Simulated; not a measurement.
# O10V4Li2, a composed functional: a self-consistent calculation at fixed positions

Program: an electronic-structure code (development build), plane waves with its own PAW datasets. The cell matches entry 1529744 of the Crystallography Open Database, at 1.000 times its volume per atom.

## Input

Lengths are in Å, energies in eV and positions fractional. Keys for the starting density, mixing and convergence are left out.

```yaml
crystal:
  lattice:
    - [-11.2423, 0.0, 0.0]
    - [0.0, -4.9527, 1.8009]
    - [0.0, 4.9527, 1.8009]
  atoms:
    - { symbol: O, position: [0.8731, 0.9536, 0.0464] }
    - { symbol: O, position: [0.1269, 0.0464, 0.9536] }
    - { symbol: O, position: [0.3731, 0.0464, 0.9536] }
    - { symbol: O, position: [0.6269, 0.9536, 0.0464] }
    - { symbol: V, position: [0.599, 0.794, 0.206] }
    - { symbol: V, position: [0.401, 0.206, 0.794] }
    - { symbol: V, position: [0.099, 0.206, 0.794] }
    - { symbol: V, position: [0.901, 0.794, 0.206] }
    - { symbol: O, position: [0.9271, 0.2374, 0.7626] }
    - { symbol: O, position: [0.0729, 0.7626, 0.2374] }
    - { symbol: O, position: [0.4271, 0.7626, 0.2374] }
    - { symbol: O, position: [0.5729, 0.2374, 0.7626] }
    - { symbol: Li, position: [0.25, 0.891, 0.109] }
    - { symbol: Li, position: [0.75, 0.109, 0.891] }
    - { symbol: O, position: [0.75, 0.7145, 0.2855] }
    - { symbol: O, position: [0.25, 0.2855, 0.7145] }
kpoints:
  mp_grid: { grid: [2, 5, 5], shift: [0.5, 0.0, 0.0] }
magnetization:
  spin_polarized: false
scf:
  occupations: { method: fermi_dirac }
  lower_state_search: "off"
hamiltonian:
  pseudopotentials: { kind: paw }
  xc: { exchange: { slater: 0.69, pbe: 0.31 }, correlation: lyp }
basis:
  ecutwfc: 420
```

## Result

- Free energy: -17400.7271 eV per cell, -1087.5454 eV per atom (its zero depends on the PAW datasets)
- Energy extrapolated to zero smearing: -17400.6529 eV per cell
- Valence electrons: 118
- k-points at the start of the run: 9
- Spin: not polarised

Electrons near each atom are the smooth valence density's integral over a sphere (radii in Å: O 0.95, V 1.40, Li 1.40). The spheres may overlap, only waves up to 11 Å⁻¹ are summed, and the values aren't ionic charges.

| Atom | Electrons |
|---|---|
| O 1 | 5.66 |
| O 2 | 5.66 |
| O 3 | 5.66 |
| O 4 | 5.66 |
| V 5 | 14.10 |
| V 6 | 14.10 |
| V 7 | 14.10 |
| V 8 | 14.10 |
| O 9 | 5.74 |
| O 10 | 5.74 |
| O 11 | 5.74 |
| O 12 | 5.74 |
| Li 13 | 3.14 |
| Li 14 | 3.14 |
| O 15 | 5.69 |
| O 16 | 5.69 |

Long-wave Fourier components of the smooth valence density, as its integral over the cell times exp(-iG·r), in electrons:

| h k l | d, Å | Re | Im |
|---|---|---|---|
| 2 0 0 | 5.621 | 11.0 | 0.00 |
| 0 1 -1 | 4.953 | -48.0 | 0.00 |
| 1 1 -1 | 4.532 | -10.4 | 0.00 |
| 1 -1 1 | 4.532 | 10.4 | 0.00 |
| 2 1 -1 | 3.716 | -14.2 | 0.00 |
| 2 -1 1 | 3.716 | -14.2 | 0.00 |
| 0 0 1 | 3.385 | 30.4 | 0.00 |
| 0 1 0 | 3.385 | 30.4 | 0.00 |
| 1 0 1 | 3.241 | 21.5 | 0.00 |
| 1 0 -1 | 3.241 | -21.5 | 0.00 |
| 1 1 0 | 3.241 | -21.5 | 0.00 |
| 1 -1 0 | 3.241 | 21.5 | 0.00 |
| 3 1 -1 | 2.988 | -27.9 | 0.00 |
| 3 -1 1 | 2.988 | 27.9 | 0.00 |

This state isn't known to be the ground state.
